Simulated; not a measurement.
# O6Nb2TeFe, r2SCAN: a self-consistent calculation at fixed positions

Program: an electronic-structure code (development build), plane waves with its own PAW datasets. The cell is a known structure type with other elements put in, at an estimated volume. It was generated, and needn't be a real material.

## Input

Lengths are in Å, energies in eV and positions fractional. Keys for the starting density, mixing and convergence are left out.

```yaml
crystal:
  lattice:
    - [0.0, 3.63776638, 3.63776638]
    - [3.63776638, 0.0, 3.63776638]
    - [3.63776638, 3.63776638, 0.0]
  atoms:
    - { symbol: O, position: [0.7392, 0.2608, 0.2608] }
    - { symbol: O, position: [0.2608, 0.7392, 0.2608] }
    - { symbol: O, position: [0.2608, 0.7392, 0.7392] }
    - { symbol: O, position: [0.7392, 0.2608, 0.7392] }
    - { symbol: O, position: [0.2608, 0.2608, 0.7392] }
    - { symbol: O, position: [0.7392, 0.7392, 0.2608] }
    - { symbol: Nb, position: [0.25, 0.25, 0.25] }
    - { symbol: Nb, position: [0.75, 0.75, 0.75] }
    - { symbol: Te, position: [0.5, 0.5, 0.5] }
    - { symbol: Fe, position: [0.0, 0.0, 0.0] }
kpoints:
  mp_grid: { grid: [4, 4, 4], shift: [0.0, 0.0, 0.0] }
magnetization:
  spin_polarized: false
scf:
  occupations: { method: gaussian, width: 0.0127 }
  lower_state_search: "off"
hamiltonian:
  pseudopotentials: { kind: paw }
  xc: r2scan
basis:
  ecutwfc: 500
```

## Result

- Free energy: -24003.7766 eV per cell, -2400.3777 eV per atom (its zero depends on the PAW datasets)
- Energy extrapolated to zero smearing: -24003.7757 eV per cell
- Valence electrons: 94
- k-points at the start of the run: 8
- Spin: not polarised

Electrons near each atom are the smooth valence density's integral over a sphere (radii in Å: O 0.95, Nb 1.40, Te 1.40, Fe 1.40). The spheres may overlap, only waves up to 11 Å⁻¹ are summed, and the values aren't ionic charges.

| Atom | Electrons |
|---|---|
| O 1 | 6.02 |
| O 2 | 6.02 |
| O 3 | 6.02 |
| O 4 | 6.02 |
| O 5 | 6.02 |
| O 6 | 6.02 |
| Nb 7 | 11.14 |
| Nb 8 | 11.14 |
| Te 9 | 18.03 |
| Fe 10 | 17.21 |

Long-wave Fourier components of the smooth valence density, as its integral over the cell times exp(-iG·r), in electrons:

| h k l | d, Å | Re | Im |
|---|---|---|---|
| 0 1 0 | 4.200 | -0.41 | 0.00 |
| 1 0 0 | 4.200 | -0.41 | 0.00 |
| 1 1 1 | 4.200 | -0.41 | 0.00 |
| 0 0 1 | 4.200 | -0.41 | 0.00 |
| 0 1 1 | 3.638 | 16.8 | 0.00 |
| 1 0 1 | 3.638 | 16.8 | 0.00 |
| 1 1 0 | 3.638 | 16.8 | 0.00 |
| 0 1 -1 | 2.572 | 21.8 | 0.00 |
| 1 0 -1 | 2.572 | 21.8 | 0.00 |
| 1 1 2 | 2.572 | 21.8 | 0.00 |
| 1 2 1 | 2.572 | 21.8 | 0.00 |
| 1 -1 0 | 2.572 | 21.8 | 0.00 |
| 2 1 1 | 2.572 | 21.8 | 0.00 |
| 0 1 2 | 2.194 | 2.93 | 0.00 |

This state isn't known to be the ground state.
